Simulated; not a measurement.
# ErSm, LDA: a self-consistent calculation at fixed positions

Program: an electronic-structure code (development build), plane waves with its own PAW datasets. The cell is a known structure type with other elements put in, at an estimated volume. It was generated, and needn't be a real material.

## Input

Lengths are in Å, energies in eV and positions fractional. Keys for the starting density, mixing and convergence are left out.

```yaml
crystal:
  lattice:
    - [4.42796591, 0.0, 0.0]
    - [0.0, 4.42796591, 0.0]
    - [0.0, 0.0, 5.49866691]
  atoms:
    - { symbol: Er, position: [0.5, 0.5, 0.5], spin: 3, spin_axis: [1.0, 0.0, 0.0] }
    - { symbol: Sm, position: [0.0, 0.0, 0.0], spin: 5, spin_axis: [1.0, 0.0, 0.0] }
kpoints:
  mp_grid: { grid: [4, 4, 4], shift: [0.5, 0.5, 0.0] }
magnetization:
  noncollinear: true
  spin_orbit: false
  spin_spiral: { q: [0.0, 0.0, 0.0] }
scf:
  occupations: { method: fermi_dirac }
hamiltonian:
  pseudopotentials: { kind: paw }
  xc: lda
basis:
  ecutwfc: 420
```

## Result

- Free energy: -19909.9891 eV per cell, -9954.9945 eV per atom (its zero depends on the PAW datasets)
- Energy extrapolated to zero smearing: -19909.5966 eV per cell
- Valence electrons: 38
- k-points at the start of the run: 9
- Spin: spinor wavefunctions

Electrons near each atom are the smooth valence density's integral over a sphere (radii in Å: Er 1.40, Sm 1.40). The spheres may overlap, only waves up to 11 Å⁻¹ are summed, and the values aren't ionic charges. The spin moments are the program's own, under a smooth weight round each atom that overlaps its neighbours', so an atom can show some of a neighbour's spin and they needn't add up to the total. Each is in the spiral's frame at its atom.

| Atom | Electrons | Spin moment (x, y, z), μB |
|---|---|---|
| Er 1 | 19.82 | 2.19, -0.06, 0.00 |
| Sm 2 | 13.66 | 5.50, -0.01, 0.00 |

Long-wave Fourier components of the smooth valence density, as its integral over the cell times exp(-iG·r), in electrons:

| h k l | d, Å | Re | Im |
|---|---|---|---|
| 0 0 1 | 5.499 | -6.03 | 0.00 |
| 0 1 0 | 4.428 | -6.00 | 0.00 |
| 1 0 0 | 4.428 | -6.00 | 0.00 |
| 0 1 1 | 3.449 | 25.5 | 0.00 |
| 0 1 -1 | 3.449 | 25.5 | 0.00 |
| 1 0 1 | 3.449 | 25.5 | 0.00 |
| 1 0 -1 | 3.449 | 25.5 | 0.00 |
| 1 1 0 | 3.131 | 24.1 | 0.00 |
| 1 -1 0 | 3.131 | 24.1 | 0.00 |
| 0 0 2 | 2.749 | 21.9 | 0.00 |
| 1 1 1 | 2.721 | -5.64 | 0.00 |
| 1 1 -1 | 2.721 | -5.64 | 0.00 |
| 1 -1 1 | 2.721 | -5.64 | 0.00 |
| 1 -1 -1 | 2.721 | -5.64 | 0.00 |

A later search on this cell and these settings reached a state 7.5 meV per atom lower, so the state above isn't the ground state. An open f shell has many self-consistent states, and a run often ends in a higher one.
